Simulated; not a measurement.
# PbTiO3, a composed functional: a self-consistent calculation at fixed positions

Program: an electronic-structure code (development build), plane waves with its own PAW datasets. The cell is strained, with displaced atoms. It was generated, and needn't be a real material.

## Input

Lengths are in Å, energies in eV and positions fractional. Keys for the starting density, mixing and convergence are left out.

```yaml
crystal:
  lattice:
    - [3.855448, -0.002265, -0.002329]
    - [-0.002265, 3.86325, 0.000267]
    - [-0.002329, 0.000267, 3.837973]
  atoms:
    - { symbol: Pb, position: [0.995337, 0.999203, 0.993165] }
    - { symbol: Ti, position: [0.504454, 0.493523, 0.502822], spin: 1.0 }
    - { symbol: O, position: [0.002048, 0.496779, 0.497952] }
    - { symbol: O, position: [0.497914, 0.010889, 0.506082] }
    - { symbol: O, position: [0.501706, 0.508308, 0.995861] }
kpoints:
  mp_grid: { grid: [3, 3, 3], shift: [0, 0, 0] }
magnetization:
  spin_polarized: true
scf:
  occupations: { method: cold, width: 0.0447 }
hamiltonian:
  pseudopotentials: { kind: paw }
  xc: { exchange: pbe, correlation: pbe, exx: { coeff: 0.142 } }
basis:
  ecutwfc: 420
```

## Result

The hybrid ran on the mesh above. Its free energy and density were then corrected to a 5×5×5 mesh, by adding the change that a PBE run showed between the two meshes.

- Free energy: -16112.0195 eV per cell, -3222.4039 eV per atom (its zero depends on the PAW datasets)
- Valence electrons: 44
- k-points at the start of the run: 14
- Spin: collinear, with every site's spin moment under 0.01 μB

Electrons near each atom are the smooth valence density's integral over a sphere (radii in Å: Pb 1.40, Ti 1.40, O 0.95). The spheres may overlap, only waves up to 11 Å⁻¹ are summed, and the values aren't ionic charges.

| Atom | Electrons |
|---|---|
| Pb 1 | 11.84 |
| Ti 2 | 12.31 |
| O 3 | 5.77 |
| O 4 | 5.77 |
| O 5 | 5.78 |

Long-wave Fourier components of the smooth valence density, as the integral over the cell of the density times exp(-iG·r), in electrons:

| h k l | d, Å | Re | Im |
|---|---|---|---|
| 0 1 0 | 3.863 | -4.34 | -0.50 |
| 1 0 0 | 3.855 | -4.34 | 0.43 |
| 0 0 1 | 3.838 | -4.34 | 0.81 |
| 1 -1 0 | 2.731 | 9.10 | -0.34 |
| 1 1 0 | 2.727 | 9.08 | 0.26 |
| 0 1 1 | 2.723 | 9.09 | 1.18 |
| 0 1 -1 | 2.723 | 9.07 | 0.64 |
| 1 0 -1 | 2.722 | 9.06 | 0.33 |
| 1 0 1 | 2.718 | 9.03 | 0.00 |
| 1 -1 -1 | 2.226 | 10.2 | 0.50 |
| 1 1 -1 | 2.224 | 10.2 | -0.61 |
| 1 -1 1 | 2.224 | 10.2 | 1.14 |
| 1 1 1 | 2.222 | 10.2 | 0.03 |
| 0 2 0 | 1.932 | 17.2 | -0.19 |

This state isn't known to be the ground state. A hybrid can settle in a wrong state on a partly filled d or f shell, so these values are doubtful.
